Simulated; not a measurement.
# P4B2Mg2As, r2SCAN: a self-consistent calculation at fixed positions

Program: an electronic-structure code (development build), plane waves with its own PAW datasets. The cell is a crystal's, with a point defect. It was generated, and needn't be a real material.

## Input

Lengths are in Å, energies in eV and positions fractional. Keys for the starting density, mixing and convergence are left out.

```yaml
crystal:
  lattice:
    - [0.05701, 5.672733, 0.070703]
    - [5.744725, 0.05701, 0.103985]
    - [2.809228, 2.802563, -4.860364]
  atoms:
    - { symbol: P, position: [0.676478, 0.123218, 0.257558] }
    - { symbol: P, position: [0.882093, 0.916532, 0.748702] }
    - { symbol: P, position: [0.089388, 0.623924, 0.249579] }
    - { symbol: P, position: [0.379235, 0.329481, 0.751521] }
    - { symbol: B, position: [0.999651, 0.001185, 0.999895] }
    - { symbol: B, position: [0.744772, 0.257196, 0.500927] }
    - { symbol: Mg, position: [0.23419, 0.751505, 0.505249] }
    - { symbol: Mg, position: [0.495894, 0.497831, 0.00432] }
    - { symbol: As, position: [0.63953, 0.581879, 0.274017] }
kpoints:
  mp_grid: { grid: [4, 4, 4], shift: [0.5, 0.0, 0.5] }
magnetization:
  spin_polarized: false
scf:
  occupations: { method: fermi_dirac }
  lower_state_search: "off"
hamiltonian:
  pseudopotentials: { kind: paw }
  xc: r2scan
total_charge: 1
basis:
  ecutwfc: 500
```

## Result

- Free energy: -12071.2934 eV per cell, -1341.2548 eV per atom (its zero depends on the PAW datasets)
- Energy extrapolated to zero smearing: -12071.2552 eV per cell
- Valence electrons: 60
- k-points at the start of the run: 32
- Spin: not polarised

Electrons near each atom are the smooth valence density's integral over a sphere (radii in Å: P 1.39, B 1.15, Mg 1.40, As 1.40). The spheres may overlap, only waves up to 11 Å⁻¹ are summed, and the values aren't ionic charges.

| Atom | Electrons |
|---|---|
| P 1 | 4.45 |
| P 2 | 4.46 |
| P 3 | 4.49 |
| P 4 | 4.55 |
| B 5 | 2.44 |
| B 6 | 2.66 |
| Mg 7 | 9.14 |
| Mg 8 | 9.21 |
| As 9 | 14.30 |

Long-wave Fourier components of the smooth valence density, as its integral over the cell times exp(-iG·r), in electrons:

| h k l | d, Å | Re | Im |
|---|---|---|---|
| 0 1 0 | 5.045 | -16.0 | 11.1 |
| 1 0 0 | 4.972 | -12.2 | 4.39 |
| 0 0 1 | 4.944 | -2.06 | -12.3 |
| 0 1 1 | 4.888 | 2.31 | 5.10 |
| 1 0 1 | 4.868 | 5.16 | 11.3 |
| 1 1 1 | 4.074 | -11.7 | -0.90 |
| 1 -1 0 | 3.996 | 11.0 | -4.93 |
| 1 1 0 | 3.213 | 19.6 | -1.41 |
| 1 -1 1 | 3.120 | 12.6 | -0.94 |
| 1 -1 -1 | 3.096 | 18.8 | 4.15 |
| 1 1 2 | 3.079 | 17.8 | 2.99 |
| 0 1 -1 | 2.904 | -9.83 | -15.9 |
| 1 0 -1 | 2.881 | -13.7 | -1.34 |
| 0 2 1 | 2.870 | 1.27 | -4.22 |

This state isn't known to be the ground state.
